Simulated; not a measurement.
# Ba4Bi4Zn2, a composed functional: a self-consistent calculation at fixed positions

Program: an electronic-structure code (development build), plane waves with its own PAW datasets. The cell is a known structure type with other elements put in, at an estimated volume. It was generated, and needn't be a real material.

## Input

Lengths are in Å, energies in eV and positions fractional. Keys for the starting density, mixing and convergence are left out.

```yaml
crystal:
  lattice:
    - [0.0, 0.0, 7.186719]
    - [7.297002, -3.713246, 3.593359]
    - [7.297002, 3.713246, -3.593359]
  atoms:
    - { symbol: Ba, position: [0.29777, 0.06494, 0.66048] }
    - { symbol: Ba, position: [0.70223, 0.93506, 0.33952] }
    - { symbol: Ba, position: [0.20223, 0.66048, 0.06494] }
    - { symbol: Ba, position: [0.79777, 0.33952, 0.93506] }
    - { symbol: Bi, position: [0.29336, 0.81765, 0.40437] }
    - { symbol: Bi, position: [0.70664, 0.18235, 0.59563] }
    - { symbol: Bi, position: [0.20664, 0.40437, 0.81765] }
    - { symbol: Bi, position: [0.79336, 0.59563, 0.18235] }
    - { symbol: Zn, position: [0.25, 0.5, 0.5] }
    - { symbol: Zn, position: [0.75, 0.5, 0.5] }
kpoints:
  mp_grid: { grid: [4, 3, 3], shift: [0.5, 0.5, 0.5] }
magnetization:
  spin_polarized: false
scf:
  occupations: { method: fermi_dirac }
  lower_state_search: "off"
hamiltonian:
  pseudopotentials: { kind: paw }
  xc: { exchange: rpbe, correlation: lyp }
basis:
  ecutwfc: 420
```

## Result

- Free energy: -80059.4076 eV per cell, -8005.9408 eV per atom (its zero depends on the PAW datasets)
- Energy extrapolated to zero smearing: -80059.4000 eV per cell
- Valence electrons: 124
- k-points at the start of the run: 12
- Spin: not polarised

Electrons near each atom are the smooth valence density's integral over a sphere (radii in Å: Ba 1.40, Bi 1.40, Zn 1.40). The spheres may overlap, only waves up to 11 Å⁻¹ are summed, and the values aren't ionic charges.

| Atom | Electrons |
|---|---|
| Ba 1 | 7.35 |
| Ba 2 | 7.35 |
| Ba 3 | 7.35 |
| Ba 4 | 7.35 |
| Bi 5 | 12.98 |
| Bi 6 | 12.98 |
| Bi 7 | 12.98 |
| Bi 8 | 12.98 |
| Zn 9 | 11.16 |
| Zn 10 | 11.16 |

Long-wave Fourier components of the smooth valence density, as its integral over the cell times exp(-iG·r), in electrons:

| h k l | d, Å | Re | Im |
|---|---|---|---|
| 0 1 1 | 7.297 | 26.9 | 0.00 |
| 0 0 1 | 6.619 | -26.9 | 0.00 |
| 0 1 0 | 6.619 | -26.9 | 0.00 |
| 1 0 -2 | 4.215 | -20.0 | 0.00 |
| 1 2 0 | 4.215 | 20.0 | 0.00 |
| 1 1 1 | 4.215 | -20.0 | 0.00 |
| 1 -1 -1 | 4.215 | 20.0 | 0.00 |
| 0 1 2 | 4.069 | -18.8 | 0.00 |
| 0 2 1 | 4.069 | -18.8 | 0.00 |
| 0 1 -1 | 3.713 | -30.3 | 0.00 |
| 0 2 2 | 3.648 | -35.1 | 0.00 |
| 2 1 -1 | 3.593 | 37.8 | 0.00 |
| 0 0 2 | 3.309 | 14.4 | 0.00 |
| 0 2 0 | 3.309 | 14.4 | 0.00 |

This state isn't known to be the ground state.
